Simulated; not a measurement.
# CaB6, a composed functional: a self-consistent calculation at fixed positions

Program: an electronic-structure code (development build), plane waves with its own PAW datasets. The cell matches entry 1010302 of the Crystallography Open Database, at 1.035 times its volume per atom.

## Input

Lengths are in Å, energies in eV and positions fractional. Keys for the starting density, mixing and convergence are left out.

```yaml
crystal:
  lattice:
    - [4.19801785, 0.0, 0.0]
    - [0.0, 4.19801785, 0.0]
    - [0.0, 0.0, 4.19801785]
  atoms:
    - { symbol: Ca, position: [0.0, 0.0, 0.0] }
    - { symbol: B, position: [0.5, 0.5, 0.2] }
    - { symbol: B, position: [0.5, 0.5, 0.8] }
    - { symbol: B, position: [0.2, 0.5, 0.5] }
    - { symbol: B, position: [0.8, 0.5, 0.5] }
    - { symbol: B, position: [0.5, 0.2, 0.5] }
    - { symbol: B, position: [0.5, 0.8, 0.5] }
kpoints:
  mp_grid: { grid: [4, 4, 4], shift: [0.0, 0.0, 0.0] }
magnetization:
  spin_polarized: false
scf:
  occupations: { method: fermi_dirac }
  lower_state_search: "off"
hamiltonian:
  pseudopotentials: { kind: paw }
  xc: { exchange: { rpw86: 0.32, rpbe: 0.68 }, correlation: lyp }
basis:
  ecutwfc: 420
```

## Result

- Free energy: -2774.1348 eV per cell, -396.3050 eV per atom (its zero depends on the PAW datasets)
- Energy extrapolated to zero smearing: -2774.1251 eV per cell
- Valence electrons: 28
- k-points at the start of the run: 10
- Spin: not polarised

Electrons near each atom are the smooth valence density's integral over a sphere (radii in Å: Ca 1.40, B 1.15). The spheres may overlap, only waves up to 11 Å⁻¹ are summed, and the values aren't ionic charges.

| Atom | Electrons |
|---|---|
| Ca 1 | 8.33 |
| B 2 | 3.50 |
| B 3 | 3.50 |
| B 4 | 3.50 |
| B 5 | 3.50 |
| B 6 | 3.50 |
| B 7 | 3.50 |

Long-wave Fourier components of the smooth valence density, as its integral over the cell times exp(-iG·r), in electrons:

| h k l | d, Å | Re | Im |
|---|---|---|---|
| 0 0 1 | 4.198 | -0.04 | 0.00 |
| 0 1 0 | 4.198 | -0.04 | 0.00 |
| 1 0 0 | 4.198 | -0.04 | 0.00 |
| 0 1 1 | 2.968 | 6.57 | 0.00 |
| 0 1 -1 | 2.968 | 6.57 | 0.00 |
| 1 0 1 | 2.968 | 6.57 | 0.00 |
| 1 0 -1 | 2.968 | 6.57 | 0.00 |
| 1 1 0 | 2.968 | 6.57 | 0.00 |
| 1 -1 0 | 2.968 | 6.57 | 0.00 |
| 1 1 1 | 2.424 | 6.53 | 0.00 |
| 1 1 -1 | 2.424 | 6.53 | 0.00 |
| 1 -1 1 | 2.424 | 6.53 | 0.00 |
| 1 -1 -1 | 2.424 | 6.53 | 0.00 |
| 0 0 2 | 2.099 | 5.38 | 0.00 |

This state isn't known to be the ground state.
